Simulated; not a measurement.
# Bi12O12Cl12, r2SCAN: a self-consistent calculation at fixed positions

Program: an electronic-structure code (development build), plane waves with its own PAW datasets. The cell is a slab in vacuum. It was generated, and needn't be a real material.

## Input

Lengths are in Å, energies in eV and positions fractional. Keys for the starting density, mixing and convergence are left out.

```yaml
crystal:
  lattice:
    - [3.93531, 0.0, 0.0]
    - [-0.215777, 3.920465, 0.0]
    - [0.0, 0.0, 51.12756]
  atoms:
    - { symbol: Bi, position: [0.285331, 0.335637, 0.061695] }
    - { symbol: Bi, position: [0.267765, 0.498123, 0.203996] }
    - { symbol: Bi, position: [0.321399, 0.66418, 0.346648] }
    - { symbol: Bi, position: [0.303975, 0.853563, 0.491027] }
    - { symbol: Bi, position: [0.365895, 0.028127, 0.636326] }
    - { symbol: Bi, position: [0.393331, 0.256985, 0.775672] }
    - { symbol: Bi, position: [0.771612, 0.786751, 0.013534] }
    - { symbol: Bi, position: [0.783404, 0.956417, 0.154228] }
    - { symbol: Bi, position: [0.7933, 0.145033, 0.299549] }
    - { symbol: Bi, position: [0.813605, 0.280645, 0.442633] }
    - { symbol: Bi, position: [0.82052, 0.499468, 0.58153] }
    - { symbol: Bi, position: [0.812597, 0.648415, 0.727607] }
    - { symbol: O, position: [0.268439, 0.77801, 0.03728] }
    - { symbol: O, position: [0.257477, 0.959209, 0.179332] }
    - { symbol: O, position: [0.31054, 0.179172, 0.322237] }
    - { symbol: O, position: [0.344056, 0.350975, 0.463534] }
    - { symbol: O, position: [0.377688, 0.493083, 0.612479] }
    - { symbol: O, position: [0.362592, 0.676155, 0.750537] }
    - { symbol: O, position: [0.779662, 0.310361, 0.038086] }
    - { symbol: O, position: [0.786412, 0.504995, 0.17992] }
    - { symbol: O, position: [0.808662, 0.63508, 0.324007] }
    - { symbol: O, position: [0.807995, 0.838901, 0.463108] }
    - { symbol: O, position: [0.83822, 0.989178, 0.609739] }
    - { symbol: O, position: [0.861284, 0.19471, 0.751475] }
    - { symbol: Cl, position: [0.267796, 0.387752, 0.129837] }
    - { symbol: Cl, position: [0.32902, 0.620889, 0.272113] }
    - { symbol: Cl, position: [0.323382, 0.760906, 0.415717] }
    - { symbol: Cl, position: [0.346126, 0.987835, 0.559619] }
    - { symbol: Cl, position: [0.356382, 0.148622, 0.700398] }
    - { symbol: Cl, position: [0.389269, 0.365913, 0.838763] }
    - { symbol: Cl, position: [0.738285, 0.830185, 0.089444] }
    - { symbol: Cl, position: [0.804903, 0.016433, 0.229412] }
    - { symbol: Cl, position: [0.793208, 0.187746, 0.374511] }
    - { symbol: Cl, position: [0.859994, 0.385611, 0.51618] }
    - { symbol: Cl, position: [0.867166, 0.590981, 0.660019] }
    - { symbol: Cl, position: [0.892612, 0.767655, 0.804402] }
kpoints:
  mp_grid: { grid: [5, 5, 1], shift: [0.0, 0.5, 0.0] }
magnetization:
  spin_polarized: false
scf:
  occupations: { method: fermi_dirac }
  lower_state_search: "off"
hamiltonian:
  pseudopotentials: { kind: paw }
  xc: r2scan
basis:
  ecutwfc: 500
```

## Result

- Free energy: -168769.2037 eV per cell, -4688.0334 eV per atom (its zero depends on the PAW datasets)
- Energy extrapolated to zero smearing: -168769.0623 eV per cell
- Valence electrons: 336
- k-points at the start of the run: 13
- Spin: not polarised

Electrons near each atom are the smooth valence density's integral over a sphere (radii in Å: Bi 1.40, O 0.95, Cl 1.28). The spheres may overlap, only waves up to 11 Å⁻¹ are summed, and the values aren't ionic charges.

| Atom | Electrons |
|---|---|
| Bi 1 | 12.62 |
| Bi 2 | 12.58 |
| Bi 3 | 12.58 |
| Bi 4 | 12.49 |
| Bi 5 | 12.57 |
| Bi 6 | 12.63 |
| Bi 7 | 12.66 |
| Bi 8 | 12.59 |
| Bi 9 | 12.59 |
| Bi 10 | 12.78 |
| Bi 11 | 12.48 |
| Bi 12 | 12.66 |
| O 13 | 5.71 |
| O 14 | 5.70 |
| O 15 | 5.72 |
| O 16 | 5.69 |
| O 17 | 5.64 |
| O 18 | 5.76 |
| O 19 | 5.69 |
| O 20 | 5.70 |
| O 21 | 5.71 |
| O 22 | 5.74 |
| O 23 | 5.62 |
| O 24 | 5.71 |
| Cl 25 | 6.26 |
| Cl 26 | 6.22 |
| Cl 27 | 6.23 |
| Cl 28 | 6.25 |
| Cl 29 | 6.23 |
| Cl 30 | 5.95 |
| Cl 31 | 6.21 |
| Cl 32 | 6.23 |
| Cl 33 | 6.21 |
| Cl 34 | 6.23 |
| Cl 35 | 6.25 |
| Cl 36 | 6.13 |

Long-wave Fourier components of the smooth valence density, as the integral over the cell of the density times exp(-iG·r), in electrons:

| h k l | d, Å | Re | Im |
|---|---|---|---|
| 0 0 1 | 51.128 | -46.0 | -28.3 |
| 0 0 2 | 25.564 | -22.6 | -44.9 |
| 0 0 3 | 17.043 | 5.08 | -44.9 |
| 0 0 4 | 12.782 | 22.8 | -24.6 |
| 0 0 5 | 10.226 | 24.4 | -3.94 |
| 0 0 6 | 8.521 | 18.9 | 12.6 |
| 0 0 7 | 7.304 | -6.39 | -94.0 |
| 0 0 8 | 6.391 | -14.7 | 7.72 |
| 0 0 9 | 5.681 | -8.70 | 0.97 |
| 0 0 10 | 5.113 | -15.1 | -10.5 |
| 0 0 11 | 4.648 | 0.59 | -12.2 |
| 0 0 12 | 4.261 | 1.60 | 1.25 |
| 0 0 13 | 3.933 | -3.54 | 0.82 |
| 1 0 0 | 3.929 | -9.68 | 6.27 |

This state isn't known to be the ground state.
